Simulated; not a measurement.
# Zn2SrSb2, PBE: a self-consistent calculation at fixed positions

Program: an electronic-structure code (development build), plane waves with its own PAW datasets. The cell is a known structure type with other elements put in, at an estimated volume, with no exact symmetry. It was generated, and needn't be a real material.

## Input

Lengths are in Å, energies in eV and positions fractional. Keys for the starting density, mixing and convergence are left out.

```yaml
crystal:
  lattice:
    - [2.19633269, 3.81301587, 0.1496562]
    - [-2.23576539, 3.83578244, 0.14854188]
    - [0.00191055, 0.29520501, 7.79351909]
  atoms:
    - { symbol: Zn, position: [0.349634, 0.342406, 0.648978], spin: 0.2 }
    - { symbol: Zn, position: [0.698213, 0.683218, 0.370443], spin: 0.2 }
    - { symbol: Sr, position: [0.992772, 0.954639, 0.991303], spin: 0.2 }
    - { symbol: Sb, position: [0.346371, 0.324157, 0.267153], spin: 0.2 }
    - { symbol: Sb, position: [0.688201, 0.654485, 0.726757], spin: 0.2 }
kpoints:
  mp_grid: { grid: [5, 5, 3], shift: [0.5, 0.5, 0.5] }
magnetization:
  spin_polarized: true
scf:
  occupations: { method: fermi_dirac, width: 0.0943 }
hamiltonian:
  pseudopotentials: { kind: paw }
  xc: pbe
basis:
  ecutwfc: 420
total_charge: 1.0
```

## Result

- Free energy: -23161.8433 eV per cell, -4632.3687 eV per atom (its zero depends on the PAW datasets)
- Energy extrapolated to zero smearing: -23161.8134 eV per cell
- Valence electrons: 63
- k-points at the start of the run: 38
- Spin: collinear, with every site's spin moment under 0.01 μB

Electrons near each atom are the smooth valence density's integral over a sphere (radii in Å: Zn 1.40, Sr 1.40, Sb 1.40). The spheres may overlap, only waves up to 11 Å⁻¹ are summed, and the values aren't ionic charges.

| Atom | Electrons |
|---|---|
| Zn 1 | 11.17 |
| Zn 2 | 11.16 |
| Sr 3 | 8.00 |
| Sb 4 | 13.13 |
| Sb 5 | 13.19 |

Long-wave Fourier components of the smooth valence density, as its integral over the cell times exp(-iG·r), in electrons:

| h k l | d, Å | Re | Im |
|---|---|---|---|
| 0 0 1 | 7.776 | -9.27 | 1.28 |
| 0 0 2 | 3.888 | -18.2 | 0.28 |
| 0 1 0 | 3.850 | -14.1 | 1.69 |
| 1 1 0 | 3.816 | -15.6 | 4.79 |
| 1 0 0 | 3.816 | -12.7 | 2.67 |
| 1 1 1 | 3.535 | 18.6 | 3.12 |
| 0 1 1 | 3.503 | 6.96 | -2.08 |
| 1 0 1 | 3.480 | 6.50 | -1.73 |
| 0 1 -1 | 3.400 | 16.4 | 2.21 |
| 1 0 -1 | 3.373 | 16.2 | -1.72 |
| 1 1 -1 | 3.326 | 7.20 | -0.63 |
| 1 1 2 | 2.834 | 22.8 | -3.37 |
| 0 1 2 | 2.789 | 3.35 | 5.39 |
| 1 0 2 | 2.778 | 3.16 | 3.28 |

This state isn't known to be the ground state.
